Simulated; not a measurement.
# Eu2Ge2Se8Cd2, a composed functional: a self-consistent calculation at fixed positions

Program: an electronic-structure code (development build), plane waves with its own PAW datasets. The cell matches entry 7701945 of the Crystallography Open Database, at 1.018 times its volume per atom.

## Input

Lengths are in Å, energies in eV and positions fractional. Keys for the starting density, mixing and convergence are left out.

```yaml
crystal:
  lattice:
    - [-10.817457, 0.0, 0.0]
    - [0.0, -5.345851, 3.357159]
    - [0.0, 5.345851, 3.357159]
  atoms:
    - { symbol: Eu, position: [0.5, 0.64195, 0.64195] }
    - { symbol: Eu, position: [0.0, 0.64195, 0.64195] }
    - { symbol: Ge, position: [0.25, 0.93498, 0.37542] }
    - { symbol: Ge, position: [0.75, 0.37542, 0.93498] }
    - { symbol: Se, position: [0.25, 0.33542, 0.46238] }
    - { symbol: Se, position: [0.75, 0.46238, 0.33542] }
    - { symbol: Se, position: [0.42509, 0.71081, 0.17155] }
    - { symbol: Se, position: [0.57491, 0.17155, 0.71081] }
    - { symbol: Se, position: [0.07491, 0.71081, 0.17155] }
    - { symbol: Se, position: [0.92509, 0.17155, 0.71081] }
    - { symbol: Se, position: [0.75, 0.75185, 0.92877] }
    - { symbol: Se, position: [0.25, 0.92877, 0.75185] }
    - { symbol: Cd, position: [0.25, 0.3709, 0.03446] }
    - { symbol: Cd, position: [0.75, 0.03446, 0.3709] }
kpoints:
  mp_grid: { grid: [2, 3, 3], shift: [0.5, 0.5, 0.5] }
magnetization:
  spin_polarized: false
scf:
  occupations: { method: fermi_dirac, width: 0.0313 }
  lower_state_search: "off"
hamiltonian:
  pseudopotentials: { kind: paw }
  xc: { exchange: { b88: 0.6, pbe: 0.4 }, correlation: pbe }
basis:
  ecutwfc: 420
```

## Result

- Free energy: -86504.8825 eV per cell, -6178.9202 eV per atom (its zero depends on the PAW datasets)
- Energy extrapolated to zero smearing: -86504.7885 eV per cell
- Valence electrons: 230
- k-points at the start of the run: 4
- Spin: not polarised

Electrons near each atom are the smooth valence density's integral over a sphere (radii in Å: Eu 1.40, Ge 1.40, Se 1.40, Cd 1.40). The spheres may overlap, only waves up to 11 Å⁻¹ are summed, and the values aren't ionic charges.

| Atom | Electrons |
|---|---|
| Eu 1 | 14.67 |
| Eu 2 | 14.67 |
| Ge 3 | 13.13 |
| Ge 4 | 13.13 |
| Se 5 | 15.04 |
| Se 6 | 15.04 |
| Se 7 | 15.02 |
| Se 8 | 15.02 |
| Se 9 | 15.02 |
| Se 10 | 15.02 |
| Se 11 | 15.09 |
| Se 12 | 15.09 |
| Cd 13 | 18.72 |
| Cd 14 | 18.72 |

Long-wave Fourier components of the smooth valence density, as its integral over the cell times exp(-iG·r), in electrons:

| h k l | d, Å | Re | Im |
|---|---|---|---|
| 0 0 1 | 5.686 | -11.5 | 8.77 |
| 0 1 0 | 5.686 | -11.5 | 8.77 |
| 2 0 0 | 5.409 | -54.7 | 0.00 |
| 0 1 -1 | 5.346 | -35.5 | 0.00 |
| 1 0 1 | 5.033 | -11.1 | 0.58 |
| 1 0 -1 | 5.033 | 11.1 | 0.58 |
| 1 1 0 | 5.033 | 11.1 | -0.58 |
| 1 -1 0 | 5.033 | -11.1 | -0.58 |
| 1 1 -1 | 4.793 | -19.0 | 0.00 |
| 1 -1 1 | 4.793 | 19.0 | 0.00 |
| 2 0 1 | 3.919 | -10.8 | 33.3 |
| 2 0 -1 | 3.919 | -10.8 | -33.3 |
| 2 1 0 | 3.919 | -10.8 | 33.3 |
| 2 -1 0 | 3.919 | -10.8 | -33.3 |

A later search on this cell and these settings reached a state 7.8 meV per atom lower, so the state above isn't the ground state.
